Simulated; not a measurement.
# AlH3, PBE: a self-consistent calculation at fixed positions

Program: an electronic-structure code (development build), plane waves with its own PAW datasets. The system is an isolated atom, molecule or cluster in a periodic box.

## Input

Lengths are in Å, energies in eV and positions fractional. Keys for the starting density, mixing and convergence are left out.

```yaml
crystal:
  lattice:
    - [11.85564, 0.0, 0.0]
    - [0.0, 10.781369, 0.0]
    - [0.0, 0.0, 12.146334]
  atoms:
    - { symbol: Al, position: [0.488425451, 0.515112795, 0.514384364] }
    - { symbol: H, position: [0.46617812, 0.545414231, 0.395398184] }
    - { symbol: H, position: [0.594906871, 0.445457202, 0.54709051] }
    - { symbol: H, position: [0.405093129, 0.554542798, 0.604601816] }
kpoints:
  mp_grid: { grid: [1, 1, 1], shift: [0.0, 0.0, 0.0] }
magnetization:
  spin_polarized: false
scf:
  occupations: { method: fermi_dirac, width: 0.0167 }
  lower_state_search: "off"
hamiltonian:
  pseudopotentials: { kind: paw }
  xc: pbe
basis:
  ecutwfc: 420
```

## Result

- Free energy: -583.5667 eV per cell, -145.8917 eV per atom (its zero depends on the PAW datasets)
- Energy extrapolated to zero smearing: -583.5667 eV per cell
- Valence electrons: 6
- k-points at the start of the run: 1
- Spin: not polarised

Electrons near each atom are the smooth valence density's integral over a sphere (radii in Å: Al 1.40, H 0.66). The spheres may overlap, only waves up to 11 Å⁻¹ are summed, and the values aren't ionic charges.

| Atom | Electrons |
|---|---|
| Al 1 | 2.48 |
| H 2 | 0.72 |
| H 3 | 0.71 |
| H 4 | 0.71 |

Long-wave Fourier components of the smooth valence density, as its integral over the cell times exp(-iG·r), in electrons:

| h k l | d, Å | Re | Im |
|---|---|---|---|
| 0 0 1 | 12.146 | -5.11 | 0.54 |
| 1 0 0 | 11.856 | -5.22 | -0.40 |
| 0 1 0 | 10.781 | -5.45 | 0.53 |
| 1 0 1 | 8.484 | 4.53 | -0.12 |
| 1 0 -1 | 8.484 | 4.37 | 0.57 |
| 0 1 1 | 8.063 | 4.71 | -0.85 |
| 0 1 -1 | 8.063 | 4.57 | 0.10 |
| 1 1 0 | 7.976 | 5.31 | -0.13 |
| 1 -1 0 | 7.976 | 4.18 | 0.85 |
| 1 1 1 | 6.667 | -4.68 | 0.60 |
| 1 1 -1 | 6.667 | -4.38 | -0.30 |
| 1 -1 1 | 6.667 | -3.54 | -0.40 |
| 1 -1 -1 | 6.667 | -3.58 | -0.70 |
| 0 0 2 | 6.073 | 2.98 | -0.89 |

This state isn't known to be the ground state.
